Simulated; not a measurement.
# Sr2Mn2P2F2, RPBE: a self-consistent calculation at fixed positions

Program: an electronic-structure code (development build), plane waves with its own PAW datasets. The cell is a known structure type with other elements put in, at an estimated volume. It was generated, and needn't be a real material.

## Input

Lengths are in Å, energies in eV and positions fractional. Keys for the starting density, mixing and convergence are left out.

```yaml
crystal:
  lattice:
    - [4.10303604, 0.0, 0.0]
    - [0.0, 4.10303604, 0.0]
    - [0.0, 0.0, 9.33063713]
  atoms:
    - { symbol: Sr, position: [0.25, 0.25, 0.33343] }
    - { symbol: Sr, position: [0.75, 0.75, 0.66657] }
    - { symbol: Mn, position: [0.25, 0.75, 0.0], spin: 4.5, spin_axis: [0.0, 0.0, 1.0] }
    - { symbol: Mn, position: [0.75, 0.25, 0.0], spin: -4.5, spin_axis: [0.0, 0.0, 1.0] }
    - { symbol: P, position: [0.75, 0.75, 0.1444] }
    - { symbol: P, position: [0.25, 0.25, 0.8556] }
    - { symbol: F, position: [0.25, 0.75, 0.5] }
    - { symbol: F, position: [0.75, 0.25, 0.5] }
kpoints:
  mp_grid: { grid: [5, 5, 2], shift: [0.0, 0.0, 0.5] }
magnetization:
  noncollinear: true
  spin_orbit: false
scf:
  occupations: { method: fermi_dirac }
hamiltonian:
  pseudopotentials: { kind: paw }
  xc: rpbe
basis:
  ecutwfc: 420
```

## Result

- Free energy: -18057.8783 eV per cell, -2257.2348 eV per atom (its zero depends on the PAW datasets)
- Energy extrapolated to zero smearing: -18057.8693 eV per cell
- Valence electrons: 74
- k-points at the start of the run: 6
- Spin: spinor wavefunctions
- Total spin moment of the cell: about (0.0, 0.0, 0.0) μB

Electrons near each atom are the smooth valence density's integral over a sphere (radii in Å: Sr 1.40, Mn 1.40, P 1.39, F 0.96). The spheres may overlap, only waves up to 11 Å⁻¹ are summed, and the values aren't ionic charges. The spin moments are the program's own, under a smooth weight round each atom that overlaps its neighbours', so an atom can show some of a neighbour's spin and they needn't add up to the total.

| Atom | Electrons | Spin moment (x, y, z), μB |
|---|---|---|
| Sr 1 | 7.98 | 0.00, 0.00, 0.00 |
| Sr 2 | 7.98 | 0.00, 0.00, 0.00 |
| Mn 3 | 14.37 | 0.00, 0.00, 3.28 |
| Mn 4 | 14.37 | 0.00, 0.00, -3.28 |
| P 5 | 4.67 | 0.00, 0.00, 0.00 |
| P 6 | 4.67 | 0.00, 0.00, 0.00 |
| F 7 | 6.72 | 0.00, 0.00, 0.00 |
| F 8 | 6.72 | 0.00, 0.00, 0.00 |

Long-wave Fourier components of the smooth valence density, as its integral over the cell times exp(-iG·r), in electrons:

| h k l | d, Å | Re | Im |
|---|---|---|---|
| 0 0 1 | 9.331 | 11.6 | 0.00 |
| 0 0 2 | 4.665 | 29.7 | 0.00 |
| 0 1 1 | 3.756 | -5.76 | 0.00 |
| 0 1 -1 | 3.756 | 5.76 | 0.00 |
| 1 0 1 | 3.756 | -5.76 | 0.00 |
| 1 0 -1 | 3.756 | 5.76 | 0.00 |
| 0 0 3 | 3.110 | 15.9 | 0.00 |
| 0 1 2 | 3.081 | 12.0 | 0.00 |
| 0 1 -2 | 3.081 | -12.0 | 0.00 |
| 1 0 2 | 3.081 | 12.0 | 0.00 |
| 1 0 -2 | 3.081 | -12.0 | 0.00 |
| 1 1 0 | 2.901 | 18.8 | 0.00 |
| 1 -1 0 | 2.901 | -18.8 | 0.00 |
| 1 1 1 | 2.770 | 11.4 | 0.00 |

This state isn't known to be the ground state.
